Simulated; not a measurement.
# Br4Be2, r2SCAN: a self-consistent calculation at fixed positions

Program: an electronic-structure code (development build), plane waves with its own PAW datasets. The cell is strained, with displaced atoms. It was generated, and needn't be a real material.

## Input

Lengths are in Å, energies in eV and positions fractional. Keys for the starting density, mixing and convergence are left out.

```yaml
crystal:
  lattice:
    - [-0.00834, -0.006026, 5.58705]
    - [5.64016, 0.021406, -0.008379]
    - [2.844248, 5.2376, -2.803371]
  atoms:
    - { symbol: Br, position: [0.098274, 0.13361, 0.202379] }
    - { symbol: Br, position: [0.878308, 0.952004, 0.744399] }
    - { symbol: Br, position: [0.428993, 0.327869, 0.741094] }
    - { symbol: Br, position: [0.572722, 0.653851, 0.192785] }
    - { symbol: Be, position: [0.233316, 0.989449, 0.96746] }
    - { symbol: Be, position: [0.747542, 0.998529, 0.044079] }
kpoints:
  mp_grid: { grid: [4, 4, 4], shift: [0.0, 0.0, 0.0] }
magnetization:
  spin_polarized: false
scf:
  occupations: { method: fermi_dirac }
  lower_state_search: "off"
hamiltonian:
  pseudopotentials: { kind: paw }
  xc: r2scan
basis:
  ecutwfc: 500
```

## Result

- Free energy: -11364.2353 eV per cell, -1894.0392 eV per atom (its zero depends on the PAW datasets)
- Energy extrapolated to zero smearing: -11364.2353 eV per cell
- Valence electrons: 32
- k-points at the start of the run: 36
- Spin: not polarised

Electrons near each atom are the smooth valence density's integral over a sphere (radii in Å: Br 1.40, Be 1.31). The spheres may overlap, only waves up to 11 Å⁻¹ are summed, and the values aren't ionic charges.

| Atom | Electrons |
|---|---|
| Br 1 | 6.18 |
| Br 2 | 6.24 |
| Br 3 | 6.19 |
| Br 4 | 6.19 |
| Be 5 | 2.18 |
| Be 6 | 2.17 |

Long-wave Fourier components of the smooth valence density, as its integral over the cell times exp(-iG·r), in electrons:

| h k l | d, Å | Re | Im |
|---|---|---|---|
| 0 0 1 | 5.224 | 5.24 | 0.65 |
| 0 1 1 | 4.979 | 5.37 | 2.45 |
| 0 1 0 | 4.947 | 5.21 | -2.48 |
| 1 0 -1 | 4.931 | 1.38 | 0.51 |
| 1 0 0 | 4.922 | -1.17 | 0.61 |
| 1 -1 -1 | 3.975 | -1.68 | 1.29 |
| 1 1 0 | 3.963 | 3.50 | -0.49 |
| 1 -1 -2 | 3.174 | -11.8 | 2.69 |
| 1 1 1 | 3.163 | -11.3 | -1.31 |
| 1 -1 0 | 3.153 | 11.0 | 1.72 |
| 1 1 -1 | 3.152 | 11.9 | -3.16 |
| 0 1 2 | 2.973 | -0.91 | 1.55 |
| 1 0 -2 | 2.958 | 0.19 | -0.81 |
| 0 1 -1 | 2.953 | -1.08 | -0.68 |

This state isn't known to be the ground state.
